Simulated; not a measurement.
# Pd2TbSi2, ωPBEh: a self-consistent calculation at fixed positions

Program: an electronic-structure code (development build), plane waves with its own PAW datasets. The cell is a known structure type with other elements put in, at an estimated volume. It was generated, and needn't be a real material.

## Input

Lengths are in Å, energies in eV and positions fractional. Keys for the starting density, mixing and convergence are left out.

```yaml
crystal:
  lattice:
    - [0.0, 4.20774374, 0.0]
    - [4.20774374, 0.0, 0.0]
    - [2.10387237, 2.10387237, -4.84589192]
  atoms:
    - { symbol: Pd, position: [0.75, 0.25, 0.5], spin: 1.0 }
    - { symbol: Pd, position: [0.25, 0.75, 0.5], spin: 1.0 }
    - { symbol: Tb, position: [0.0, 0.0, 0.0], spin: 6.0 }
    - { symbol: Si, position: [0.371, 0.371, 0.258], spin: 0.0 }
    - { symbol: Si, position: [0.629, 0.629, 0.742], spin: 0.0 }
kpoints:
  mp_grid: { grid: [3, 3, 2], shift: [0, 0, 0] }
magnetization:
  spin_polarized: true
scf:
  occupations: { method: fermi_dirac, width: 0.087 }
hamiltonian:
  pseudopotentials: { kind: paw }
  xc: wpbeh
basis:
  ecutwfc: 420
```

## Result

The hybrid ran on the mesh above. Its free energy and density were then corrected to a 5×5×4 mesh, by adding the change that a PBE run showed between the two meshes.

- Free energy: -25162.9722 eV per cell, -5032.5944 eV per atom (its zero depends on the PAW datasets)
- Valence electrons: 63
- k-points at the start of the run: 8
- Spin: collinear
- Total spin moment of the cell: about 6.1 μB

Electrons near each atom are the smooth valence density's integral over a sphere (radii in Å: Pd 1.40, Tb 1.40, Si 1.40). The spheres may overlap, only waves up to 11 Å⁻¹ are summed, and the values aren't ionic charges. The spin moments are the program's own, from other spheres that don't overlap.

| Atom | Electrons | Spin moment, μB |
|---|---|---|
| Pd 1 | 17.68 | 0.01 |
| Pd 2 | 17.68 | 0.01 |
| Tb 3 | 16.60 | 6.13 |
| Si 4 | 3.70 | 0.00 |
| Si 5 | 3.70 | 0.00 |

Long-wave Fourier components of the smooth valence density, as its integral over the cell times exp(-iG·r), in electrons:

| h k l | d, Å | Re | Im |
|---|---|---|---|
| 0 0 1 | 4.846 | -15.3 | 0.00 |
| 0 1 1 | 3.860 | 10.9 | 0.00 |
| 1 0 1 | 3.860 | 10.9 | 0.00 |
| 0 1 0 | 3.860 | 10.9 | 0.00 |
| 1 0 0 | 3.860 | 10.9 | 0.00 |
| 1 1 1 | 2.975 | -9.82 | 0.00 |
| 1 -1 0 | 2.975 | -9.84 | 0.00 |
| 0 1 2 | 2.562 | 10.8 | 0.00 |
| 1 0 2 | 2.562 | 10.8 | 0.00 |
| 0 1 -1 | 2.562 | 10.9 | 0.00 |
| 1 0 -1 | 2.562 | 10.9 | 0.00 |
| 1 1 0 | 2.535 | 29.8 | 0.00 |
| 1 1 2 | 2.535 | 29.8 | 0.00 |
| 1 -1 1 | 2.535 | 29.8 | 0.00 |

This state isn't known to be the ground state. A hybrid can settle in a wrong state on a partly filled d or f shell, so these values are doubtful.
